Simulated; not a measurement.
# Sc6Ge6Ni4, PBE: a self-consistent calculation at fixed positions

Program: an electronic-structure code (development build), plane waves with its own PAW datasets. The cell is disordered. It was generated, and needn't be a real material.

## Input

Lengths are in Å, energies in eV and positions fractional. Keys for the starting density, mixing and convergence are left out.

```yaml
crystal:
  lattice:
    - [5.971784, 0.268293, 0.658025]
    - [-0.02143, 6.896931, -0.274479]
    - [0.342621, -1.583841, 6.886137]
  atoms:
    - { symbol: Sc, position: [0.156729, 0.824471, 0.256229] }
    - { symbol: Sc, position: [0.940591, 0.328946, 0.856797] }
    - { symbol: Ge, position: [0.794356, 0.628511, 0.198291] }
    - { symbol: Ge, position: [0.923784, 0.912951, 0.94285] }
    - { symbol: Ge, position: [0.195206, 0.98637, 0.698916] }
    - { symbol: Ge, position: [0.592247, 0.342412, 0.140073] }
    - { symbol: Ge, position: [0.196437, 0.208171, 0.415882] }
    - { symbol: Ge, position: [0.931967, 0.209445, 0.200513] }
    - { symbol: Sc, position: [0.25108, 0.593441, 0.54627] }
    - { symbol: Sc, position: [0.594429, 0.997197, 0.28409] }
    - { symbol: Sc, position: [0.470897, 0.275875, 0.686796] }
    - { symbol: Sc, position: [0.56262, 0.700337, 0.847201] }
    - { symbol: Ni, position: [0.209671, 0.424662, 0.13317] }
    - { symbol: Ni, position: [0.382179, 0.081928, 0.980271] }
    - { symbol: Ni, position: [0.841687, 0.423053, 0.531861] }
    - { symbol: Ni, position: [0.832497, 0.780998, 0.54375] }
kpoints:
  mp_grid: { grid: [3, 3, 3], shift: [0.5, 0.5, 0.0] }
magnetization:
  spin_polarized: false
scf:
  occupations: { method: fermi_dirac }
  lower_state_search: "off"
hamiltonian:
  pseudopotentials: { kind: paw }
  xc: pbe
basis:
  ecutwfc: 420
```

## Result

- Free energy: -61944.0331 eV per cell, -3871.5021 eV per atom (its zero depends on the PAW datasets)
- Energy extrapolated to zero smearing: -61943.8147 eV per cell
- Valence electrons: 222
- k-points at the start of the run: 14
- Spin: not polarised

Electrons near each atom are the smooth valence density's integral over a sphere (radii in Å: Sc 1.40, Ge 1.40, Ni 1.38). The spheres may overlap, only waves up to 11 Å⁻¹ are summed, and the values aren't ionic charges.

| Atom | Electrons |
|---|---|
| Sc 1 | 9.75 |
| Sc 2 | 9.73 |
| Ge 3 | 13.19 |
| Ge 4 | 13.11 |
| Ge 5 | 13.26 |
| Ge 6 | 13.36 |
| Ge 7 | 13.32 |
| Ge 8 | 13.54 |
| Sc 9 | 9.67 |
| Sc 10 | 9.78 |
| Sc 11 | 9.69 |
| Sc 12 | 9.58 |
| Ni 13 | 17.80 |
| Ni 14 | 17.70 |
| Ni 15 | 17.70 |
| Ni 16 | 17.51 |

Long-wave Fourier components of the smooth valence density, as its integral over the cell times exp(-iG·r), in electrons:

| h k l | d, Å | Re | Im |
|---|---|---|---|
| 0 0 1 | 6.738 | 4.47 | -18.5 |
| 0 1 0 | 6.640 | -0.83 | -20.4 |
| 1 0 0 | 5.932 | 21.4 | 0.71 |
| 0 1 -1 | 5.539 | 27.5 | -26.8 |
| 1 0 1 | 4.855 | -13.7 | -14.7 |
| 1 1 0 | 4.607 | -26.4 | -9.95 |
| 1 -1 0 | 4.260 | 16.0 | -25.0 |
| 0 1 1 | 4.195 | 0.51 | -0.94 |
| 1 -1 1 | 4.189 | 14.7 | 12.1 |
| 1 0 -1 | 4.136 | -19.6 | -2.54 |
| 1 1 -1 | 3.921 | -6.77 | -0.27 |
| 1 1 1 | 3.695 | 14.8 | 12.9 |
| 0 1 -2 | 3.399 | 4.04 | -29.0 |
| 0 0 2 | 3.369 | 7.74 | -28.8 |

This state isn't known to be the ground state.
